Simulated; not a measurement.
# Fe2P2, PBE: a self-consistent calculation at fixed positions

Program: an electronic-structure code (development build), plane waves with its own PAW datasets. The cell is a known structure type with other elements put in, at an estimated volume. It was generated, and needn't be a real material.

## Input

Lengths are in Å, energies in eV and positions fractional. Keys for the starting density, mixing and convergence are left out.

```yaml
crystal:
  lattice:
    - [3.10529163, 5.37851692, 0.0]
    - [-1.55264581, 2.68925846, 0.0]
    - [0.0, 0.0, 3.03273372]
  atoms:
    - { symbol: Fe, position: [0.0, 0.0, 0.0], spin: 4, spin_axis: [0.35129, 0.17367, 0.92002] }
    - { symbol: Fe, position: [0.5, 0.0, 0.0], spin: 4, spin_axis: [-0.83359, 0.5522, 0.01421] }
    - { symbol: P, position: [0.333335, 0.66666, 0.5] }
    - { symbol: P, position: [0.833335, 0.66666, 0.5] }
kpoints:
  mp_grid: { grid: [4, 7, 6], shift: [0.5, 0.5, 0.0] }
magnetization:
  noncollinear: true
  spin_orbit: false
scf:
  occupations: { method: fermi_dirac }
hamiltonian:
  pseudopotentials: { kind: paw }
  xc: pbe
basis:
  ecutwfc: 420
```

## Result

- Free energy: -10473.5357 eV per cell, -2618.3839 eV per atom (its zero depends on the PAW datasets)
- Energy extrapolated to zero smearing: -10473.4941 eV per cell
- Valence electrons: 42
- k-points at the start of the run: 56
- Spin: spinor wavefunctions
- Total spin moment of the cell: about (-1.0, 1.5, 1.9) μB

Electrons near each atom are the smooth valence density's integral over a sphere (radii in Å: Fe 1.40, P 1.39). The spheres may overlap, only waves up to 11 Å⁻¹ are summed, and the values aren't ionic charges. The spin moments are the program's own, under a smooth weight round each atom that overlaps its neighbours', so an atom can show some of a neighbour's spin and they needn't add up to the total.

| Atom | Electrons | Spin moment (x, y, z), μB |
|---|---|---|
| Fe 1 | 16.16 | -0.47, 0.72, 0.93 |
| Fe 2 | 16.16 | -0.48, 0.72, 0.93 |
| P 3 | 4.92 | -0.01, 0.01, 0.01 |
| P 4 | 4.92 | -0.01, 0.01, 0.01 |

Long-wave Fourier components of the smooth valence density, as its integral over the cell times exp(-iG·r), in electrons:

| h k l | d, Å | Re | Im |
|---|---|---|---|
| 0 0 1 | 3.033 | 19.5 | 0.00 |
| 2 0 0 | 2.689 | 20.0 | 2.29 |
| 0 1 0 | 2.689 | 20.0 | 2.29 |
| 2 1 0 | 2.689 | 20.0 | -2.28 |
| 2 0 1 | 2.012 | 17.1 | -0.57 |
| 2 0 -1 | 2.012 | 17.1 | -0.57 |
| 0 1 1 | 2.012 | 17.2 | -0.57 |
| 0 1 -1 | 2.012 | 17.2 | -0.57 |
| 2 1 1 | 2.012 | 17.2 | 0.57 |
| 2 1 -1 | 2.012 | 17.2 | 0.57 |
| 4 1 0 | 1.553 | 12.1 | 0.00 |
| 2 -1 0 | 1.553 | 12.1 | 0.00 |
| 2 2 0 | 1.553 | 12.1 | 0.00 |
| 0 0 2 | 1.516 | 11.7 | 0.00 |

This state isn't known to be the ground state.
